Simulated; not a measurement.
# O6W2, LDA with spin-orbit coupling: a self-consistent calculation at fixed positions

Program: an electronic-structure code (development build), plane waves with its own PAW datasets. The cell is strained, with displaced atoms. It was generated, and needn't be a real material.

## Input

Lengths are in Å, energies in eV and positions fractional. Keys for the starting density, mixing and convergence are left out.

```yaml
crystal:
  lattice:
    - [5.62557835, -0.04301869, 0.04647909]
    - [-0.04301869, 5.59789539, -0.06509576]
    - [0.03131778, -0.04386175, 3.78005333]
  atoms:
    - { symbol: O, position: [0.25153394, 0.26124469, 0.48809775] }
    - { symbol: O, position: [0.75910241, 0.74568376, 0.56198358] }
    - { symbol: W, position: [0.26787352, 0.25708286, 0.94088389], spin: 1, spin_axis: [0.00828, -0.0116, 0.9999] }
    - { symbol: W, position: [0.76560044, 0.7386856, 0.09270958], spin: 1, spin_axis: [0.00828, -0.0116, 0.9999] }
    - { symbol: O, position: [0.99906808, 0.99893822, 0.99589734] }
    - { symbol: O, position: [0.49594053, 0.98666425, 0.01895359] }
    - { symbol: O, position: [0.49339664, 0.4943979, 0.98018275] }
    - { symbol: O, position: [0.99758641, 0.5059843, 0.00170017] }
kpoints:
  mp_grid: { grid: [3, 3, 5], shift: [0.0, 0.5, 0.5] }
magnetization:
  noncollinear: true
  spin_orbit: true
scf:
  occupations: { method: cold, width: 0.0604 }
hamiltonian:
  pseudopotentials: { kind: paw_fr }
  xc: lda
basis:
  ecutwfc: 420
```

## Result

- Free energy: -23638.8141 eV per cell, -2954.8518 eV per atom (its zero depends on the PAW datasets)
- Energy extrapolated to zero smearing: -23638.8141 eV per cell
- Valence electrons: 64
- k-points at the start of the run: 45
- Spin: spinor wavefunctions, with every site's spin moment under 0.01 μB

Electrons near each atom are the smooth valence density's integral over a sphere (radii in Å: O 0.95, W 1.40). The spheres may overlap, only waves up to 11 Å⁻¹ are summed, and the values aren't ionic charges.

| Atom | Electrons |
|---|---|
| O 1 | 5.84 |
| O 2 | 5.80 |
| W 3 | 13.37 |
| W 4 | 13.18 |
| O 5 | 5.61 |
| O 6 | 5.59 |
| O 7 | 5.72 |
| O 8 | 5.67 |

Long-wave Fourier components of the smooth valence density, as its integral over the cell times exp(-iG·r), in electrons:

| h k l | d, Å | Re | Im |
|---|---|---|---|
| 1 0 0 | 5.625 | 0.13 | -0.25 |
| 0 1 0 | 5.596 | -1.73 | 0.52 |
| 1 -1 0 | 3.997 | 28.1 | -2.24 |
| 1 1 0 | 3.938 | -27.9 | 2.27 |
| 0 0 1 | 3.779 | 25.7 | 0.02 |
| 0 1 -1 | 3.166 | -5.16 | 0.80 |
| 1 0 1 | 3.161 | 4.46 | -1.17 |
| 1 0 -1 | 3.113 | -4.98 | 0.00 |
| 0 1 1 | 3.099 | 4.43 | -0.80 |
| 2 0 0 | 2.812 | -4.36 | 4.19 |
| 0 2 0 | 2.798 | -4.56 | 0.78 |
| 1 -1 1 | 2.785 | 2.98 | 0.06 |
| 1 1 -1 | 2.733 | -2.71 | -0.40 |
| 1 1 1 | 2.720 | -3.45 | 1.79 |

This state isn't known to be the ground state.
